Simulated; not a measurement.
# IAs, Hartree-Fock: a self-consistent calculation at fixed positions

Program: an electronic-structure code (development build), plane waves with its own PAW datasets. The cell is a known structure type with other elements put in, at an estimated volume. It was generated, and needn't be a real material.

## Input

Lengths are in Å, energies in eV and positions fractional. Keys for the starting density, mixing and convergence are left out.

```yaml
crystal:
  lattice:
    - [0.0, 3.316846, 3.316846]
    - [3.316846, 0.0, 3.316846]
    - [3.316846, 3.316846, 0.0]
  atoms:
    - { symbol: I, position: [0.5, 0.5, 0.5] }
    - { symbol: As, position: [0.0, 0.0, 0.0] }
kpoints:
  mp_grid: { grid: [3, 3, 3], shift: [0, 0, 0] }
magnetization:
  spin_polarized: false
scf:
  occupations: { method: fermi_dirac, width: 0.1022 }
hamiltonian:
  pseudopotentials: { kind: paw }
  xc: hf
basis:
  ecutwfc: 420
```

## Result

The hybrid ran on the mesh above. Its free energy and density were then corrected to a 5×5×5 mesh, by adding the change that a PBE run showed between the two meshes.

- Free energy: -12263.0273 eV per cell, -6131.5137 eV per atom (its zero depends on the PAW datasets)
- Valence electrons: 32
- k-points at the start of the run: 4
- Spin: not polarised

Electrons near each atom are the smooth valence density's integral over a sphere (radii in Å: I 1.40, As 1.40). The spheres may overlap, only waves up to 11 Å⁻¹ are summed, and the values aren't ionic charges.

| Atom | Electrons |
|---|---|
| I 1 | 14.85 |
| As 2 | 13.33 |

Long-wave Fourier components of the smooth valence density, as its integral over the cell times exp(-iG·r), in electrons:

| h k l | d, Å | Re | Im |
|---|---|---|---|
| 0 0 1 | 3.830 | -0.69 | 0.00 |
| 0 1 0 | 3.830 | -0.69 | 0.00 |
| 1 0 0 | 3.830 | -0.69 | 0.00 |
| 1 1 1 | 3.830 | -0.69 | 0.00 |
| 0 1 1 | 3.317 | 21.3 | 0.00 |
| 1 0 1 | 3.317 | 21.3 | 0.00 |
| 1 1 0 | 3.317 | 21.3 | 0.00 |
| 0 1 -1 | 2.345 | 16.0 | 0.00 |
| 1 0 -1 | 2.345 | 16.0 | 0.00 |
| 1 1 2 | 2.345 | 16.0 | 0.00 |
| 1 2 1 | 2.345 | 16.0 | 0.00 |
| 1 -1 0 | 2.345 | 16.0 | 0.00 |
| 2 1 1 | 2.345 | 16.0 | 0.00 |
| 0 1 2 | 2.000 | 0.72 | 0.00 |

This state isn't known to be the ground state.
